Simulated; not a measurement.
# NZnLi, PBE0: a self-consistent calculation at fixed positions

Program: an electronic-structure code (development build), plane waves with its own PAW datasets. The cell is strained, with displaced atoms. It was generated, and needn't be a real material.

## Input

Lengths are in Å, energies in eV and positions fractional. Keys for the starting density, mixing and convergence are left out.

```yaml
crystal:
  lattice:
    - [-0.037283, 2.346594, 2.396511]
    - [2.360152, -0.036912, 2.396139]
    - [2.346932, 2.333002, -0.023691]
  atoms:
    - { symbol: "N", position: [0.004244, 0.983254, 0.014673] }
    - { symbol: Zn, position: [0.770506, 0.795009, 0.706237] }
    - { symbol: Li, position: [0.284702, 0.210115, 0.245576] }
kpoints:
  mp_grid: { grid: [4, 4, 4], shift: [0, 0, 0] }
magnetization:
  spin_polarized: false
scf:
  occupations: { method: fermi_dirac, width: 0.0257 }
hamiltonian:
  pseudopotentials: { kind: paw }
  xc: pbe0
basis:
  ecutwfc: 420
```

## Result

The hybrid ran on the mesh above. Its free energy and density were then corrected to a 6×6×7 mesh, by adding the change that a PBE run showed between the two meshes.

- Free energy: -3908.2792 eV per cell, -1302.7597 eV per atom (its zero depends on the PAW datasets)
- Valence electrons: 20
- k-points at the start of the run: 36
- Spin: not polarised

Electrons near each atom are the smooth valence density's integral over a sphere (radii in Å: N 1.02, Zn 1.40, Li 1.40). The spheres may overlap, only waves up to 11 Å⁻¹ are summed, and the values aren't ionic charges.

| Atom | Electrons |
|---|---|
| N 1 | 4.99 |
| Zn 2 | 12.03 |
| Li 3 | 4.07 |

Long-wave Fourier components of the smooth valence density, as the integral over the cell of the density times exp(-iG·r), in electrons:

| h k l | d, Å | Re | Im |
|---|---|---|---|
| 1 0 0 | 2.767 | 3.93 | 6.15 |
| 0 1 0 | 2.767 | 5.99 | 6.33 |
| 0 0 1 | 2.745 | 1.13 | 5.62 |
| 1 1 1 | 2.709 | 2.02 | -6.16 |
| 1 1 0 | 2.408 | -5.70 | 3.13 |
| 0 1 1 | 2.372 | -6.22 | -0.37 |
| 1 0 1 | 2.358 | -6.18 | -1.07 |
| 1 0 -1 | 1.698 | 7.82 | -2.43 |
| 0 1 -1 | 1.693 | 7.39 | -2.39 |
| 1 -1 0 | 1.690 | 8.05 | 0.08 |
| 1 2 1 | 1.681 | 7.66 | -1.73 |
| 2 1 1 | 1.676 | 7.96 | -1.71 |
| 1 1 2 | 1.655 | 7.98 | 0.73 |
| 1 1 -1 | 1.452 | 3.86 | 2.62 |

This state isn't known to be the ground state.
